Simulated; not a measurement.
# RbTiB2O6, a composed functional: a self-consistent calculation at fixed positions

Program: an electronic-structure code (development build), plane waves with its own PAW datasets. The cell is a crystal's, with a point defect. It was generated, and needn't be a real material.

## Input

Lengths are in Å, energies in eV and positions fractional. Keys for the starting density, mixing and convergence are left out.

```yaml
crystal:
  lattice:
    - [2.519814, 4.359317, -0.076118]
    - [-2.46656, 4.328571, -0.085786]
    - [-2.473794, 1.330919, 5.275328]
  atoms:
    - { symbol: Rb, position: [0.977187, 0.007411, 0.017402] }
    - { symbol: Ti, position: [0.473859, 0.03309, 0.493952] }
    - { symbol: B, position: [0.750935, 0.466648, 0.290769] }
    - { symbol: B, position: [0.25809, 0.49821, 0.713803] }
    - { symbol: O, position: [0.055813, 0.32704, 0.262628] }
    - { symbol: O, position: [0.674144, 0.787199, 0.29276] }
    - { symbol: O, position: [0.541912, 0.350024, 0.295684] }
    - { symbol: O, position: [0.931846, 0.736691, 0.692814] }
    - { symbol: O, position: [0.340148, 0.241872, 0.686188] }
    - { symbol: O, position: [0.387328, 0.681554, 0.680837] }
kpoints:
  mp_grid: { grid: [4, 5, 4], shift: [0.5, 0.0, 0.5] }
magnetization:
  spin_polarized: false
scf:
  occupations: { method: methfessel_paxton, width: 0.0123 }
  lower_state_search: "off"
hamiltonian:
  pseudopotentials: { kind: paw }
  xc: { exchange: { rpbe: 0.57, slater: 0.43 }, correlation: pbe }
basis:
  ecutwfc: 420
```

## Result

- Free energy: -9351.8504 eV per cell, -935.1850 eV per atom (its zero depends on the PAW datasets)
- Energy extrapolated to zero smearing: -9351.8503 eV per cell
- Valence electrons: 63
- k-points at the start of the run: 40
- Spin: not polarised

Electrons near each atom are the smooth valence density's integral over a sphere (radii in Å: Rb 1.40, Ti 1.40, B 1.15, O 0.95). The spheres may overlap, only waves up to 11 Å⁻¹ are summed, and the values aren't ionic charges.

| Atom | Electrons |
|---|---|
| Rb 1 | 7.53 |
| Ti 2 | 12.69 |
| B 3 | 4.80 |
| B 4 | 6.18 |
| O 5 | 5.85 |
| O 6 | 5.76 |
| O 7 | 5.87 |
| O 8 | 5.74 |
| O 9 | 6.10 |
| O 10 | 5.86 |

Long-wave Fourier components of the smooth valence density, as its integral over the cell times exp(-iG·r), in electrons:

| h k l | d, Å | Re | Im |
|---|---|---|---|
| 0 0 1 | 5.304 | -13.9 | -1.97 |
| 1 1 0 | 4.229 | -9.84 | 4.49 |
| 1 0 0 | 4.177 | -7.51 | -2.05 |
| 0 1 1 | 4.129 | -8.79 | 1.08 |
| 1 0 -1 | 3.840 | 4.41 | 2.87 |
| 0 1 0 | 3.820 | 4.04 | -1.36 |
| 1 1 1 | 3.752 | 5.70 | 0.20 |
| 1 1 -1 | 2.990 | 19.7 | -3.46 |
| 1 0 1 | 2.913 | 23.1 | 2.68 |
| 0 1 2 | 2.888 | 20.4 | -1.09 |
| 0 0 2 | 2.652 | -11.4 | -4.04 |
| 1 0 -2 | 2.587 | 5.19 | 1.83 |
| 0 1 -1 | 2.586 | 5.41 | -0.89 |
| 1 1 2 | 2.522 | 4.76 | -1.79 |

This state isn't known to be the ground state.
